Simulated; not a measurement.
# K6Ir2, a composed functional: a self-consistent calculation at fixed positions

Program: an electronic-structure code (development build), plane waves with its own PAW datasets. The cell is a known structure type with other elements put in, at an estimated volume. It was generated, and needn't be a real material.

## Input

Lengths are in Å, energies in eV and positions fractional. Keys for the starting density, mixing and convergence are left out.

```yaml
crystal:
  lattice:
    - [0.0, 0.0, 7.543621]
    - [6.200746, -4.358643, 3.771811]
    - [6.200746, 4.358643, -3.771811]
  atoms:
    - { symbol: K, position: [0.0, 0.5, 0.5] }
    - { symbol: K, position: [0.5, 0.0, 0.5] }
    - { symbol: K, position: [0.0, 0.0, 0.5] }
    - { symbol: K, position: [0.5, 0.5, 0.0] }
    - { symbol: K, position: [0.0, 0.5, 0.0] }
    - { symbol: Ir, position: [0.5, 0.0, 0.0] }
    - { symbol: Ir, position: [0.0, 0.0, 0.0] }
    - { symbol: K, position: [0.5, 0.5, 0.5] }
kpoints:
  mp_grid: { grid: [2, 2, 2], shift: [0, 0, 0] }
magnetization:
  spin_polarized: false
scf:
  occupations: { method: cold, width: 0.2226 }
hamiltonian:
  pseudopotentials: { kind: paw }
  xc:
    exchange: pbe
    correlation: pbe
    exx: { coeff: 0.126, omega: 0.24 }
basis:
  ecutwfc: 420
```

## Result

The hybrid ran on the mesh above. Its free energy and density were then corrected to a 3×3×3 mesh, by adding the change that a PBE run showed between the two meshes.

- Free energy: -33091.5638 eV per cell, -4136.4455 eV per atom (its zero depends on the PAW datasets)
- Valence electrons: 88
- k-points at the start of the run: 5
- Spin: not polarised

Electrons near each atom are the smooth valence density's integral over a sphere (radii in Å: K 1.40, Ir 1.40). The spheres may overlap, only waves up to 11 Å⁻¹ are summed, and the values aren't ionic charges.

| Atom | Electrons |
|---|---|
| K 1 | 7.82 |
| K 2 | 7.80 |
| K 3 | 7.80 |
| K 4 | 7.80 |
| K 5 | 7.80 |
| Ir 6 | 15.41 |
| Ir 7 | 15.41 |
| K 8 | 7.82 |

Long-wave Fourier components of the smooth valence density, as its integral over the cell times exp(-iG·r), in electrons:

| h k l | d, Å | Re | Im |
|---|---|---|---|
| 0 0 1 | 7.132 | 15.8 | 0.00 |
| 0 1 0 | 7.132 | 15.8 | 0.00 |
| 0 1 1 | 6.201 | 15.4 | 0.00 |
| 0 1 -1 | 4.359 | 13.2 | 0.00 |
| 2 1 -1 | 3.772 | 12.2 | 0.00 |
| 0 1 2 | 3.735 | 11.7 | 0.00 |
| 0 2 1 | 3.735 | 11.7 | 0.00 |
| 0 0 2 | 3.566 | 57.2 | 0.00 |
| 0 2 0 | 3.566 | 57.2 | 0.00 |
| 2 1 -2 | 3.334 | 11.0 | 0.00 |
| 2 2 -1 | 3.334 | 11.0 | 0.00 |
| 2 0 -1 | 3.334 | 11.0 | 0.00 |
| 2 1 0 | 3.334 | 11.0 | 0.00 |
| 2 0 -2 | 3.223 | 53.4 | 0.00 |

This state isn't known to be the ground state.
